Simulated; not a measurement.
# Na2Au4, PBE: a self-consistent calculation at fixed positions

Program: an electronic-structure code (development build), plane waves with its own PAW datasets. The cell is a crystal's, with a point defect. It was generated, and needn't be a real material.

## Input

Lengths are in Å, energies in eV and positions fractional. Keys for the starting density, mixing and convergence are left out.

```yaml
crystal:
  lattice:
    - [0.033807, 4.066424, 3.92569]
    - [4.031805, 0.105902, 3.853596]
    - [3.920455, 3.882978, 0.217253]
  atoms:
    - { symbol: Na, position: [0.001206, 0.996815, 0.004392] }
    - { symbol: Au, position: [0.253166, 0.243889, 0.249262] }
    - { symbol: Au, position: [0.624306, 0.630247, 0.624792] }
    - { symbol: Au, position: [0.124691, 0.623614, 0.612473] }
    - { symbol: Na, position: [0.617978, 0.610279, 0.143197] }
    - { symbol: Au, position: [0.62619, 0.126164, 0.627171] }
kpoints:
  mp_grid: { grid: [4, 4, 4], shift: [0.0, 0.0, 0.0] }
magnetization:
  spin_polarized: false
scf:
  occupations: { method: fermi_dirac, width: 0.0523 }
  lower_state_search: "off"
hamiltonian:
  pseudopotentials: { kind: paw }
  xc: pbe
basis:
  ecutwfc: 420
```

## Result

- Free energy: -55571.1046 eV per cell, -9261.8508 eV per atom (its zero depends on the PAW datasets)
- Energy extrapolated to zero smearing: -55571.0961 eV per cell
- Valence electrons: 94
- k-points at the start of the run: 36
- Spin: not polarised

Electrons near each atom are the smooth valence density's integral over a sphere (radii in Å: Na 1.40, Au 1.40). The spheres may overlap, only waves up to 11 Å⁻¹ are summed, and the values aren't ionic charges.

| Atom | Electrons |
|---|---|
| Na 1 | 8.30 |
| Au 2 | 17.67 |
| Au 3 | 17.83 |
| Au 4 | 17.83 |
| Na 5 | 8.71 |
| Au 6 | 17.85 |

Long-wave Fourier components of the smooth valence density, as its integral over the cell times exp(-iG·r), in electrons:

| h k l | d, Å | Re | Im |
|---|---|---|---|
| 1 1 1 | 4.626 | -7.82 | -2.06 |
| 1 0 0 | 4.569 | -9.04 | 0.65 |
| 0 1 0 | 4.452 | -8.16 | 0.72 |
| 0 0 1 | 4.286 | -19.9 | 9.78 |
| 0 1 1 | 3.956 | -5.67 | -7.50 |
| 1 0 1 | 3.913 | -7.74 | -6.93 |
| 1 1 0 | 3.771 | -6.03 | 6.52 |
| 2 1 1 | 2.824 | 13.0 | -0.82 |
| 1 -1 0 | 2.813 | 12.9 | -0.65 |
| 1 2 1 | 2.784 | 12.8 | 3.56 |
| 1 1 2 | 2.752 | 21.4 | 2.28 |
| 1 0 -1 | 2.679 | 21.1 | -0.27 |
| 0 1 -1 | 2.618 | 20.5 | -1.79 |
| 2 0 1 | 2.411 | 21.2 | 24.9 |

This state isn't known to be the ground state.
